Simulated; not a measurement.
# Sb4Ru2, r2SCAN: a self-consistent calculation at fixed positions

Program: an electronic-structure code (development build), plane waves with its own PAW datasets. The cell is a known structure type with other elements put in, at an estimated volume. It was generated, and needn't be a real material.

## Input

Lengths are in Å, energies in eV and positions fractional. Keys for the starting density, mixing and convergence are left out.

```yaml
crystal:
  lattice:
    - [5.99493811, 0.0, 0.0]
    - [0.0, 6.74633349, 0.0]
    - [0.0, 0.0, 3.24083647]
  atoms:
    - { symbol: Sb, position: [0.18, 0.36, 0.0] }
    - { symbol: Sb, position: [0.82, 0.64, 0.0] }
    - { symbol: Sb, position: [0.68, 0.14, 0.5] }
    - { symbol: Sb, position: [0.32, 0.86, 0.5] }
    - { symbol: Ru, position: [0.0, 0.0, 0.0] }
    - { symbol: Ru, position: [0.5, 0.5, 0.5] }
kpoints:
  mp_grid: { grid: [3, 3, 6], shift: [0.0, 0.5, 0.0] }
magnetization:
  spin_polarized: false
scf:
  occupations: { method: fermi_dirac }
  lower_state_search: "off"
hamiltonian:
  pseudopotentials: { kind: paw }
  xc: r2scan
basis:
  ecutwfc: 500
```

## Result

- Free energy: -37779.5981 eV per cell, -6296.5997 eV per atom (its zero depends on the PAW datasets)
- Energy extrapolated to zero smearing: -37779.5887 eV per cell
- Valence electrons: 92
- k-points at the start of the run: 16
- Spin: not polarised

Electrons near each atom are the smooth valence density's integral over a sphere (radii in Å: Sb 1.40, Ru 1.40). The spheres may overlap, only waves up to 11 Å⁻¹ are summed, and the values aren't ionic charges.

| Atom | Electrons |
|---|---|
| Sb 1 | 13.20 |
| Sb 2 | 13.20 |
| Sb 3 | 13.20 |
| Sb 4 | 13.20 |
| Ru 5 | 15.25 |
| Ru 6 | 15.25 |

Long-wave Fourier components of the smooth valence density, as its integral over the cell times exp(-iG·r), in electrons:

| h k l | d, Å | Re | Im |
|---|---|---|---|
| 1 1 0 | 4.481 | 12.9 | 0.00 |
| 1 -1 0 | 4.481 | 12.9 | 0.00 |
| 0 2 0 | 3.373 | 14.0 | 0.00 |
| 2 0 0 | 2.998 | -3.27 | 0.00 |
| 1 2 0 | 2.940 | 30.8 | 0.00 |
| 1 -2 0 | 2.940 | -30.8 | 0.00 |
| 0 1 1 | 2.921 | -3.21 | 0.00 |
| 0 1 -1 | 2.921 | -3.21 | 0.00 |
| 1 0 1 | 2.851 | 33.1 | 0.00 |
| 1 0 -1 | 2.851 | 33.1 | 0.00 |
| 2 1 0 | 2.739 | -19.4 | 0.00 |
| 2 -1 0 | 2.739 | 19.4 | 0.00 |
| 1 1 1 | 2.626 | -22.0 | 0.00 |
| 1 1 -1 | 2.626 | -22.0 | 0.00 |

This state isn't known to be the ground state.
